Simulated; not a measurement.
# YRbSe2, a composed functional: a self-consistent calculation at fixed positions

Program: an electronic-structure code (development build), plane waves with its own PAW datasets. The cell is disordered. It was generated, and needn't be a real material.

## Input

Lengths are in Å, energies in eV and positions fractional. Keys for the starting density, mixing and convergence are left out.

```yaml
crystal:
  lattice:
    - [5.404518, -0.629421, -0.34869]
    - [-0.470916, 4.643463, -0.139975]
    - [-0.045435, 0.554988, 5.366643]
  atoms:
    - { symbol: "Y", position: [0.2181, 0.969017, 0.67428] }
    - { symbol: Rb, position: [0.660864, 0.584605, 0.437095] }
    - { symbol: Se, position: [0.385687, 0.478934, 0.944501] }
    - { symbol: Se, position: [0.988958, 0.1962, 0.178591] }
kpoints:
  mp_grid: { grid: [4, 4, 4], shift: [0.0, 0.0, 0.5] }
magnetization:
  spin_polarized: false
scf:
  occupations: { method: fermi_dirac }
  lower_state_search: "off"
hamiltonian:
  pseudopotentials: { kind: paw }
  xc: { exchange: { slater: 0.63, pbe: 0.37 }, correlation: lyp }
basis:
  ecutwfc: 420
```

## Result

- Free energy: -17718.1431 eV per cell, -4429.5358 eV per atom (its zero depends on the PAW datasets)
- Energy extrapolated to zero smearing: -17718.1118 eV per cell
- Valence electrons: 52
- k-points at the start of the run: 32
- Spin: not polarised

Electrons near each atom are the smooth valence density's integral over a sphere (radii in Å: Y 1.40, Rb 1.40, Se 1.40). The spheres may overlap, only waves up to 11 Å⁻¹ are summed, and the values aren't ionic charges.

| Atom | Electrons |
|---|---|
| Y 1 | 8.75 |
| Rb 2 | 7.52 |
| Se 3 | 15.05 |
| Se 4 | 14.89 |

Long-wave Fourier components of the smooth valence density, as its integral over the cell times exp(-iG·r), in electrons:

| h k l | d, Å | Re | Im |
|---|---|---|---|
| 0 0 1 | 5.368 | 9.40 | -3.21 |
| 1 0 0 | 5.314 | 1.49 | -10.5 |
| 0 1 0 | 4.555 | -6.79 | -9.89 |
| 1 0 -1 | 3.916 | -12.8 | 3.77 |
| 1 -1 0 | 3.880 | 18.8 | 10.0 |
| 1 0 1 | 3.651 | 9.27 | -20.5 |
| 0 1 1 | 3.575 | -18.1 | -9.93 |
| 0 1 -1 | 3.379 | 1.41 | -8.03 |
| 1 -1 -1 | 3.305 | -5.61 | 16.4 |
| 1 1 0 | 3.150 | 14.2 | -11.3 |
| 1 -1 1 | 3.006 | 17.4 | 13.4 |
| 1 1 -1 | 2.719 | 15.7 | 8.26 |
| 1 1 1 | 2.714 | -1.44 | 8.70 |
| 0 0 2 | 2.684 | 1.13 | -2.51 |

This state isn't known to be the ground state.
